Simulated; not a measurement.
# PrS2Na, r2SCAN: a self-consistent calculation at fixed positions

Program: an electronic-structure code (development build), plane waves with its own PAW datasets. The cell is a known structure type with other elements put in, at an estimated volume. It was generated, and needn't be a real material.

## Input

Lengths are in Å, energies in eV and positions fractional. Keys for the starting density, mixing and convergence are left out.

```yaml
crystal:
  lattice:
    - [1.776864, 3.077618, 0.0]
    - [-1.776864, 3.077618, 0.0]
    - [0.0, -2.051742, 7.441662]
  atoms:
    - { symbol: Pr, position: [0.0, 0.0, 0.0] }
    - { symbol: S, position: [0.61, 0.61, 0.83] }
    - { symbol: Na, position: [0.83, 0.83, 0.49] }
    - { symbol: S, position: [0.4, 0.4, 0.2] }
kpoints:
  mp_grid: { grid: [6, 6, 3], shift: [0.0, 0.0, 0.5] }
magnetization:
  spin_polarized: false
scf:
  occupations: { method: fermi_dirac }
  lower_state_search: standard
hamiltonian:
  pseudopotentials: { kind: paw }
  xc: r2scan
basis:
  ecutwfc: 500
```

## Result

- Free energy: -10252.3683 eV per cell, -2563.0921 eV per atom (its zero depends on the PAW datasets)
- Energy extrapolated to zero smearing: -10252.2690 eV per cell
- Valence electrons: 34
- k-points at the start of the run: 34
- Spin: not polarised

Electrons near each atom are the smooth valence density's integral over a sphere (radii in Å: Pr 1.40, S 1.32, Na 1.40). The spheres may overlap, only waves up to 11 Å⁻¹ are summed, and the values aren't ionic charges.

| Atom | Electrons |
|---|---|
| Pr 1 | 11.08 |
| S 2 | 5.81 |
| Na 3 | 8.20 |
| S 4 | 5.64 |

Long-wave Fourier components of the smooth valence density, as its integral over the cell times exp(-iG·r), in electrons:

| h k l | d, Å | Re | Im |
|---|---|---|---|
| 0 0 1 | 7.442 | 7.05 | -0.95 |
| 0 0 2 | 3.721 | 9.46 | 1.90 |
| 0 1 0 | 3.049 | 4.55 | 6.02 |
| 1 0 0 | 3.049 | 4.55 | 6.02 |
| 1 1 -1 | 3.049 | 4.55 | -6.02 |
| 0 1 -1 | 2.967 | 3.25 | -5.54 |
| 1 0 -1 | 2.967 | 3.25 | -5.54 |
| 1 1 0 | 2.967 | 3.25 | 5.54 |
| 0 1 1 | 2.695 | -1.76 | -5.28 |
| 1 0 1 | 2.695 | -1.76 | -5.28 |
| 1 1 -2 | 2.695 | -1.77 | 5.28 |
| 0 1 -2 | 2.534 | 11.5 | 5.61 |
| 1 0 -2 | 2.534 | 11.5 | 5.61 |
| 1 1 1 | 2.534 | 11.5 | -5.61 |

This state isn't known to be the ground state.
